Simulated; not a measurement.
# O2La2S, PBE0: a self-consistent calculation at fixed positions

Program: an electronic-structure code (development build), plane waves with its own PAW datasets. The cell is strained, with displaced atoms. It was generated, and needn't be a real material.

## Input

Lengths are in Å, energies in eV and positions fractional. Keys for the starting density, mixing and convergence are left out.

```yaml
crystal:
  lattice:
    - [4.073872, 0.153269, 0.165625]
    - [-1.904201, 3.584727, -0.153851]
    - [0.283841, -0.140576, 7.129075]
  atoms:
    - { symbol: O, position: [0.687582, 0.339646, 0.63318] }
    - { symbol: O, position: [0.313992, 0.656776, 0.374436] }
    - { symbol: La, position: [0.667648, 0.333172, 0.274699] }
    - { symbol: La, position: [0.321391, 0.653843, 0.714029] }
    - { symbol: S, position: [0.994623, 0.985332, 0.997596] }
kpoints:
  mp_grid: { grid: [3, 3, 2], shift: [0, 0, 0] }
magnetization:
  spin_polarized: false
scf:
  occupations: { method: fermi_dirac, width: 0.1037 }
hamiltonian:
  pseudopotentials: { kind: paw }
  xc: pbe0
basis:
  ecutwfc: 420
```

## Result

The hybrid ran on the mesh above. Its free energy and density were then corrected to a 5×5×3 mesh, by adding the change that a PBE run showed between the two meshes.

- Free energy: -14555.2196 eV per cell, -2911.0439 eV per atom (its zero depends on the PAW datasets)
- Valence electrons: 40
- k-points at the start of the run: 10
- Spin: not polarised

Electrons near each atom are the smooth valence density's integral over a sphere (radii in Å: O 0.95, La 1.40, S 1.32). The spheres may overlap, only waves up to 11 Å⁻¹ are summed, and the values aren't ionic charges.

| Atom | Electrons |
|---|---|
| O 1 | 5.68 |
| O 2 | 5.69 |
| La 3 | 8.09 |
| La 4 | 8.14 |
| S 5 | 5.39 |

Long-wave Fourier components of the smooth valence density, as the integral over the cell of the density times exp(-iG·r), in electrons:

| h k l | d, Å | Re | Im |
|---|---|---|---|
| 0 0 1 | 7.107 | -5.99 | 0.18 |
| 1 0 0 | 3.666 | -5.38 | -0.03 |
| 0 1 0 | 3.651 | -7.74 | 0.05 |
| 0 0 2 | 3.553 | -6.56 | -0.56 |
| 1 -1 0 | 3.436 | -7.30 | -0.06 |
| 1 0 1 | 3.330 | 8.26 | 0.88 |
| 0 1 -1 | 3.307 | 9.60 | 0.23 |
| 1 -1 1 | 3.209 | 5.87 | -0.72 |
| 0 1 1 | 3.192 | 6.06 | -0.30 |
| 1 0 -1 | 3.190 | 5.14 | 0.24 |
| 1 -1 -1 | 2.989 | 8.25 | -0.51 |
| 1 0 2 | 2.621 | 10.5 | -0.22 |
| 0 1 -2 | 2.604 | 10.2 | 0.51 |
| 1 -1 2 | 2.590 | 0.26 | 0.66 |

This state isn't known to be the ground state.
